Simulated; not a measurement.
# F6NaTl2RhCo2Cr4, PBE: a self-consistent calculation at fixed positions

Program: an electronic-structure code (development build), plane waves with its own PAW datasets. The cell is a stack of two films. It was generated, and needn't be a real material.

## Input

Lengths are in Å, energies in eV and positions fractional. Keys for the starting density, mixing and convergence are left out.

```yaml
crystal:
  lattice:
    - [5.845878, 0.215007, -0.057186]
    - [3.109141, 5.198261, -0.024833]
    - [-0.102206, 0.007759, 10.745913]
  atoms:
    - { symbol: F, position: [0.14309, 0.720605, 0.07027] }
    - { symbol: F, position: [0.834614, 0.883722, 0.285078] }
    - { symbol: F, position: [0.799016, 0.431064, 0.280069] }
    - { symbol: F, position: [0.169343, 0.242507, 0.065669] }
    - { symbol: F, position: [0.318066, 0.382269, 0.289296] }
    - { symbol: F, position: [0.671301, 0.731006, 0.062831] }
    - { symbol: Na, position: [0.669386, 0.225733, 0.415237] }
    - { symbol: Tl, position: [0.299416, 0.931316, 0.297371] }
    - { symbol: Tl, position: [0.645826, 0.260207, 0.073785] }
    - { symbol: Rh, position: [0.9891, 0.57346, 0.179313] }
    - { symbol: Co, position: [0.80888, 0.497057, 0.764247] }
    - { symbol: Co, position: [0.126074, 0.859007, 0.881516] }
    - { symbol: Cr, position: [0.319075, 0.980901, 0.592505] }
    - { symbol: Cr, position: [0.823979, 0.995861, 0.61128] }
    - { symbol: Cr, position: [0.457405, 0.18233, 0.819726] }
    - { symbol: Cr, position: [0.34465, 0.488263, 0.587821] }
kpoints:
  mp_grid: { grid: [4, 4, 2], shift: [0.0, 0.0, 0.5] }
magnetization:
  spin_polarized: false
scf:
  occupations: { method: fermi_dirac }
  lower_state_search: "off"
hamiltonian:
  pseudopotentials: { kind: paw }
  xc: pbe
basis:
  ecutwfc: 420
```

## Result

- Free energy: -59370.1999 eV per cell, -3710.6375 eV per atom (its zero depends on the PAW datasets)
- Energy extrapolated to zero smearing: -59369.6450 eV per cell
- Valence electrons: 184
- k-points at the start of the run: 16
- Spin: not polarised

Electrons near each atom are the smooth valence density's integral over a sphere (radii in Å: F 0.96, Na 1.40, Tl 1.40, Rh 1.40, Co 1.39, Cr 1.40). The spheres may overlap, only waves up to 11 Å⁻¹ are summed, and the values aren't ionic charges.

| Atom | Electrons |
|---|---|
| F 1 | 6.69 |
| F 2 | 6.70 |
| F 3 | 6.67 |
| F 4 | 6.63 |
| F 5 | 6.70 |
| F 6 | 6.65 |
| Na 7 | 8.60 |
| Tl 8 | 11.10 |
| Tl 9 | 11.11 |
| Rh 10 | 16.55 |
| Co 11 | 15.75 |
| Co 12 | 15.82 |
| Cr 13 | 12.72 |
| Cr 14 | 12.85 |
| Cr 15 | 12.63 |
| Cr 16 | 12.79 |

Long-wave Fourier components of the smooth valence density, as its integral over the cell times exp(-iG·r), in electrons:

| h k l | d, Å | Re | Im |
|---|---|---|---|
| 0 0 1 | 10.744 | 7.55 | -1.72 |
| 0 0 2 | 5.372 | -21.5 | -19.7 |
| 1 1 0 | 5.227 | 3.34 | 15.8 |
| 0 1 0 | 5.080 | 0.81 | -2.37 |
| 1 0 0 | 4.906 | 5.93 | -2.55 |
| 1 1 -1 | 4.730 | -11.9 | -12.7 |
| 1 1 1 | 4.671 | -3.51 | 9.07 |
| 0 1 1 | 4.597 | -8.03 | 21.1 |
| 0 1 -1 | 4.588 | -13.3 | -3.27 |
| 1 0 -1 | 4.493 | 14.0 | 9.42 |
| 1 0 1 | 4.434 | 19.4 | -9.59 |
| 1 1 -2 | 3.777 | 15.7 | -1.80 |
| 1 1 2 | 3.717 | 29.6 | 25.0 |
| 0 1 2 | 3.696 | 22.0 | 10.8 |

This state isn't known to be the ground state.
